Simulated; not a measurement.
# Ni4V2, a composed functional: a self-consistent calculation at fixed positions

Program: an electronic-structure code (development build), plane waves with its own PAW datasets. The cell is a known structure type with other elements put in, then strained and with its atoms displaced. It was generated, and needn't be a real material.

## Input

Lengths are in Å, energies in eV and positions fractional. Keys for the starting density, mixing and convergence are left out.

```yaml
crystal:
  lattice:
    - [-0.029845, 3.290642, 3.282432]
    - [3.251928, 0.034001, 3.218586]
    - [3.307267, 3.282135, -0.021338]
  atoms:
    - { symbol: Ni, position: [0.673514, 0.582115, 0.60853] }
    - { symbol: Ni, position: [0.071701, 0.644788, 0.62631] }
    - { symbol: Ni, position: [0.59606, 0.64918, 0.183513] }
    - { symbol: Ni, position: [0.583052, 0.080397, 0.685966] }
    - { symbol: V, position: [0.991299, 0.004879, 0.037252] }
    - { symbol: V, position: [0.238099, 0.209781, 0.273093] }
kpoints:
  mp_grid: { grid: [3, 3, 3], shift: [0, 0, 0] }
magnetization:
  spin_polarized: false
scf:
  occupations: { method: fermi_dirac, width: 0.0249 }
hamiltonian:
  pseudopotentials: { kind: paw }
  xc:
    exchange: pbe
    correlation: pbe
    exx: { coeff: 0.181, omega: 0.104 }
basis:
  ecutwfc: 420
```

## Result

The hybrid ran on the mesh above. Its free energy and density were then corrected to a 5×5×5 mesh, by adding the change that a PBE run showed between the two meshes.

- Free energy: -29173.0759 eV per cell, -4862.1793 eV per atom (its zero depends on the PAW datasets)
- Valence electrons: 98
- k-points at the start of the run: 14
- Spin: not polarised

Electrons near each atom are the smooth valence density's integral over a sphere (radii in Å: Ni 1.38, V 1.40). The spheres may overlap, only waves up to 11 Å⁻¹ are summed, and the values aren't ionic charges.

| Atom | Electrons |
|---|---|
| Ni 1 | 18.58 |
| Ni 2 | 18.45 |
| Ni 3 | 18.49 |
| Ni 4 | 18.34 |
| V 5 | 12.21 |
| V 6 | 12.18 |

Long-wave Fourier components of the smooth valence density, as the integral over the cell of the density times exp(-iG·r), in electrons:

| h k l | d, Å | Re | Im |
|---|---|---|---|
| 1 0 0 | 3.821 | -8.46 | 13.7 |
| 0 0 1 | 3.807 | -14.0 | 8.47 |
| 1 1 1 | 3.775 | -13.1 | -12.5 |
| 0 1 0 | 3.723 | -5.96 | 14.4 |
| 0 1 1 | 3.294 | 11.6 | -4.17 |
| 1 0 1 | 3.269 | -6.61 | -1.60 |
| 1 1 0 | 3.260 | -9.92 | -5.00 |
| 1 0 -1 | 2.348 | 12.0 | -4.35 |
| 1 1 2 | 2.330 | 15.0 | 2.71 |
| 2 1 1 | 2.324 | 13.6 | 0.43 |
| 1 -1 0 | 2.311 | 11.7 | -8.13 |
| 0 1 -1 | 2.293 | 15.0 | -5.21 |
| 1 2 1 | 2.287 | 12.5 | -12.2 |
| 0 1 2 | 1.999 | 17.0 | 15.0 |

This state isn't known to be the ground state. Spin polarisation was switched off, and a magnetic state may lie much lower.
